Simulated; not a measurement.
# Ba2Ti2O6, r2SCAN +U: a self-consistent calculation at fixed positions

Program: an electronic-structure code (development build), plane waves with its own PAW datasets. The cell matches entry 1559964 of the Crystallography Open Database, at 1.006 times its volume per atom.

## Input

Lengths are in Å, energies in eV and positions fractional. Keys for the starting density, mixing and convergence are left out.

```yaml
crystal:
  lattice:
    - [3.99812284, 0.0, 0.0]
    - [0.0, 3.99812284, 0.0]
    - [0.0, 0.0, 8.06147035]
  atoms:
    - { symbol: Ba, position: [0.0, 0.0, 0.0] }
    - { symbol: Ba, position: [0.0, 0.0, 0.5] }
    - { symbol: Ti, position: [0.5, 0.5, 0.261] }
    - { symbol: Ti, position: [0.5, 0.5, 0.761] }
    - { symbol: O, position: [0.5, 0.5, 0.4895] }
    - { symbol: O, position: [0.5, 0.5, 0.9895] }
    - { symbol: O, position: [0.5, 0.0, 0.244] }
    - { symbol: O, position: [0.5, 0.0, 0.744] }
    - { symbol: O, position: [0.0, 0.5, 0.244] }
    - { symbol: O, position: [0.0, 0.5, 0.744] }
kpoints:
  mp_grid: { grid: [5, 5, 3], shift: [0.5, 0.5, 0.5] }
magnetization:
  spin_polarized: false
scf:
  occupations: { method: fermi_dirac }
hamiltonian:
  pseudopotentials: { kind: paw }
  xc: r2scan
  hubbard:
    projectors: all-electron-ortho-atomic
    sites: [{ species: Ti, l: d, u_eff: 3.19 }]
basis:
  ecutwfc: 500
```

## Result

- Free energy: -20362.1924 eV per cell, -2036.2192 eV per atom (its zero depends on the PAW datasets)
- Energy extrapolated to zero smearing: -20362.1924 eV per cell
- Valence electrons: 80
- k-points at the start of the run: 12
- Spin: not polarised

Electrons near each atom are the smooth valence density's integral over a sphere (radii in Å: Ba 1.40, Ti 1.40, O 0.95). The spheres may overlap, only waves up to 11 Å⁻¹ are summed, and the values aren't ionic charges.

| Atom | Electrons |
|---|---|
| Ba 1 | 7.44 |
| Ba 2 | 7.44 |
| Ti 3 | 11.67 |
| Ti 4 | 11.67 |
| O 5 | 5.77 |
| O 6 | 5.77 |
| O 7 | 5.76 |
| O 8 | 5.76 |
| O 9 | 5.76 |
| O 10 | 5.76 |

Eigenvalues of the Hubbard occupation matrices (for one spin):

- Ti 3 3d: 0.16 0.17 0.17 0.28 0.29
- Ti 4 3d: 0.16 0.17 0.17 0.28 0.29

Long-wave Fourier components of the smooth valence density, as its integral over the cell times exp(-iG·r), in electrons:

| h k l | d, Å | Re | Im |
|---|---|---|---|
| 0 0 2 | 4.031 | -16.9 | 2.21 |
| 0 1 0 | 3.998 | -16.9 | 0.00 |
| 1 0 0 | 3.998 | -16.9 | 0.00 |
| 0 1 2 | 2.839 | 10.8 | -3.09 |
| 0 1 -2 | 2.839 | 10.8 | 3.09 |
| 1 0 2 | 2.839 | 10.8 | -3.09 |
| 1 0 -2 | 2.839 | 10.8 | 3.09 |
| 1 1 0 | 2.827 | 10.8 | 0.00 |
| 1 -1 0 | 2.827 | 10.8 | 0.00 |
| 1 1 2 | 2.314 | 14.4 | 3.68 |
| 1 1 -2 | 2.314 | 14.4 | -3.68 |
| 1 -1 2 | 2.314 | 14.4 | 3.68 |
| 1 -1 -2 | 2.314 | 14.4 | -3.68 |
| 0 0 4 | 2.015 | 29.3 | 0.94 |

This state isn't known to be the ground state.
